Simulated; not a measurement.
# TmK3O8V2, PBE: a self-consistent calculation at fixed positions

Program: an electronic-structure code (development build), plane waves with its own PAW datasets. The cell is strained, with displaced atoms. It was generated, and needn't be a real material.

## Input

Lengths are in Å, energies in eV and positions fractional. Keys for the starting density, mixing and convergence are left out.

```yaml
crystal:
  lattice:
    - [5.98794319, -0.02537116, -0.01053215]
    - [-3.01594367, 5.15839756, 0.05792762]
    - [-0.0136201, 0.07863689, 7.65295792]
  atoms:
    - { symbol: Tm, position: [0.99587273, 0.9998538, 0.50165179] }
    - { symbol: K, position: [0.66770418, 0.33312052, 0.71375175] }
    - { symbol: K, position: [0.34210264, 0.66942405, 0.29392729] }
    - { symbol: O, position: [0.66930348, 0.33686624, 0.0347667] }
    - { symbol: O, position: [0.34450297, 0.66765973, 0.96298875] }
    - { symbol: O, position: [0.17007892, 0.81948305, 0.66644069] }
    - { symbol: O, position: [0.16561278, 0.3481041, 0.67842944] }
    - { symbol: O, position: [0.64876469, 0.81780093, 0.66921317] }
    - { symbol: O, position: [0.84297222, 0.18502818, 0.32705663] }
    - { symbol: O, position: [0.35029071, 0.17655905, 0.33277255] }
    - { symbol: O, position: [0.82592775, 0.64657916, 0.32848331] }
    - { symbol: V, position: [0.66652625, 0.33168, 0.24793322] }
    - { symbol: V, position: [0.33520888, 0.6710528, 0.74814332] }
    - { symbol: K, position: [0.99726787, 0.98638721, 0.99530791] }
kpoints:
  mp_grid: { grid: [4, 4, 3], shift: [0.5, 0.0, 0.5] }
magnetization:
  spin_polarized: false
scf:
  occupations: { method: fermi_dirac, width: 0.0134 }
  lower_state_search: "off"
hamiltonian:
  pseudopotentials: { kind: paw }
  xc: pbe
basis:
  ecutwfc: 420
```

## Result

- Free energy: -27903.4296 eV per cell, -1993.1021 eV per atom (its zero depends on the PAW datasets)
- Energy extrapolated to zero smearing: -27903.4136 eV per cell
- Valence electrons: 124
- k-points at the start of the run: 24
- Spin: not polarised

Electrons near each atom are the smooth valence density's integral over a sphere (radii in Å: Tm 1.40, K 1.40, O 0.95, V 1.40). The spheres may overlap, only waves up to 11 Å⁻¹ are summed, and the values aren't ionic charges.

| Atom | Electrons |
|---|---|
| Tm 1 | 21.01 |
| K 2 | 7.87 |
| K 3 | 7.86 |
| O 4 | 5.73 |
| O 5 | 5.71 |
| O 6 | 5.72 |
| O 7 | 5.69 |
| O 8 | 5.74 |
| O 9 | 5.70 |
| O 10 | 5.70 |
| O 11 | 5.70 |
| V 12 | 14.71 |
| V 13 | 14.84 |
| K 14 | 7.80 |

Long-wave Fourier components of the smooth valence density, as its integral over the cell times exp(-iG·r), in electrons:

| h k l | d, Å | Re | Im |
|---|---|---|---|
| 0 0 1 | 7.652 | -22.5 | 0.66 |
| 1 -1 0 | 5.194 | 7.17 | 0.44 |
| 1 0 0 | 5.156 | 7.14 | 1.04 |
| 0 1 0 | 5.145 | 6.35 | 0.74 |
| 1 -1 -1 | 4.324 | 0.49 | -0.96 |
| 0 1 1 | 4.311 | -35.0 | 0.26 |
| 1 0 1 | 4.291 | -0.30 | 0.68 |
| 1 -1 1 | 4.271 | -34.2 | -0.93 |
| 1 0 -1 | 4.262 | -34.8 | 0.09 |
| 0 1 -1 | 4.229 | 0.61 | -0.53 |
| 0 0 2 | 3.826 | -13.3 | 0.28 |
| 0 1 2 | 3.101 | 28.9 | 0.79 |
| 1 -1 -2 | 3.100 | 29.0 | -0.96 |
| 1 0 2 | 3.083 | 28.3 | 0.02 |

This state isn't known to be the ground state.
